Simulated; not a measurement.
# Sc10Sn6, a composed functional: a self-consistent calculation at fixed positions

Program: an electronic-structure code (development build), plane waves with its own PAW datasets. The cell is a slab in vacuum. It was generated, and needn't be a real material.

## Input

Lengths are in Å, energies in eV and positions fractional. Keys for the starting density, mixing and convergence are left out.

```yaml
crystal:
  lattice:
    - [8.319718, 0.0, 0.0]
    - [-0.109057, 6.276525, 0.0]
    - [0.0, 0.0, 16.533356]
  atoms:
    - { symbol: Sc, position: [0.65234, 0.24268, 0.301168] }
    - { symbol: Sc, position: [0.907507, 0.759623, 0.316634] }
    - { symbol: Sc, position: [0.02194, 0.266712, 0.220741] }
    - { symbol: Sc, position: [0.89807, 0.696595, 0.10317] }
    - { symbol: Sc, position: [0.6387, 0.233089, 0.094107] }
    - { symbol: Sc, position: [0.516226, 0.803823, 0.223057] }
    - { symbol: Sc, position: [0.276357, 0.001808, 0.358659] }
    - { symbol: Sc, position: [0.240882, 0.530085, 0.074451] }
    - { symbol: Sc, position: [0.255314, 0.02017, 0.077564] }
    - { symbol: Sc, position: [0.26561, 0.510389, 0.354337] }
    - { symbol: Sn, position: [0.93099, 0.205697, 0.037466] }
    - { symbol: Sn, position: [0.545549, 0.780701, 0.051876] }
    - { symbol: Sn, position: [0.346856, 0.271017, 0.201498] }
    - { symbol: Sn, position: [0.551966, 0.738484, 0.400447] }
    - { symbol: Sn, position: [0.961561, 0.255416, 0.384881] }
    - { symbol: Sn, position: [0.149576, 0.764695, 0.208682] }
kpoints:
  mp_grid: { grid: [2, 3, 1], shift: [0.5, 0.5, 0.0] }
magnetization:
  spin_polarized: false
scf:
  occupations: { method: methfessel_paxton, width: 0.1493 }
  lower_state_search: "off"
hamiltonian:
  pseudopotentials: { kind: paw }
  xc: { exchange: { rpbe: 0.55, pbe: 0.45 }, correlation: lyp }
basis:
  ecutwfc: 420
```

## Result

- Free energy: -57543.3445 eV per cell, -3596.4590 eV per atom (its zero depends on the PAW datasets)
- Energy extrapolated to zero smearing: -57543.3513 eV per cell
- Valence electrons: 194
- k-points at the start of the run: 3
- Spin: not polarised

Electrons near each atom are the smooth valence density's integral over a sphere (radii in Å: Sc 1.40, Sn 1.40). The spheres may overlap, only waves up to 11 Å⁻¹ are summed, and the values aren't ionic charges.

| Atom | Electrons |
|---|---|
| Sc 1 | 9.35 |
| Sc 2 | 9.39 |
| Sc 3 | 9.53 |
| Sc 4 | 9.41 |
| Sc 5 | 9.47 |
| Sc 6 | 9.44 |
| Sc 7 | 9.47 |
| Sc 8 | 9.56 |
| Sc 9 | 9.61 |
| Sc 10 | 9.51 |
| Sn 11 | 12.37 |
| Sn 12 | 12.39 |
| Sn 13 | 12.59 |
| Sn 14 | 12.30 |
| Sn 15 | 12.37 |
| Sn 16 | 12.62 |

Long-wave Fourier components of the smooth valence density, as the integral over the cell of the density times exp(-iG·r), in electrons:

| h k l | d, Å | Re | Im |
|---|---|---|---|
| 0 0 1 | 16.533 | 31.8 | -131 |
| 1 0 0 | 8.319 | 1.67 | -17.4 |
| 0 0 2 | 8.267 | -14.7 | -11.8 |
| 1 0 1 | 7.431 | -16.0 | -3.61 |
| 1 0 -1 | 7.431 | 18.7 | -0.37 |
| 0 1 0 | 6.277 | 5.12 | 0.42 |
| 0 1 1 | 5.868 | 4.79 | -4.81 |
| 0 1 -1 | 5.868 | 4.07 | -0.71 |
| 1 0 2 | 5.864 | -8.89 | 15.3 |
| 1 0 -2 | 5.864 | 4.03 | 12.6 |
| 0 0 3 | 5.511 | 28.3 | -41.4 |
| 1 -1 0 | 5.053 | -8.83 | 23.8 |
| 0 1 2 | 4.999 | 1.48 | -0.46 |
| 0 1 -2 | 4.999 | 2.14 | 3.18 |

This state isn't known to be the ground state.
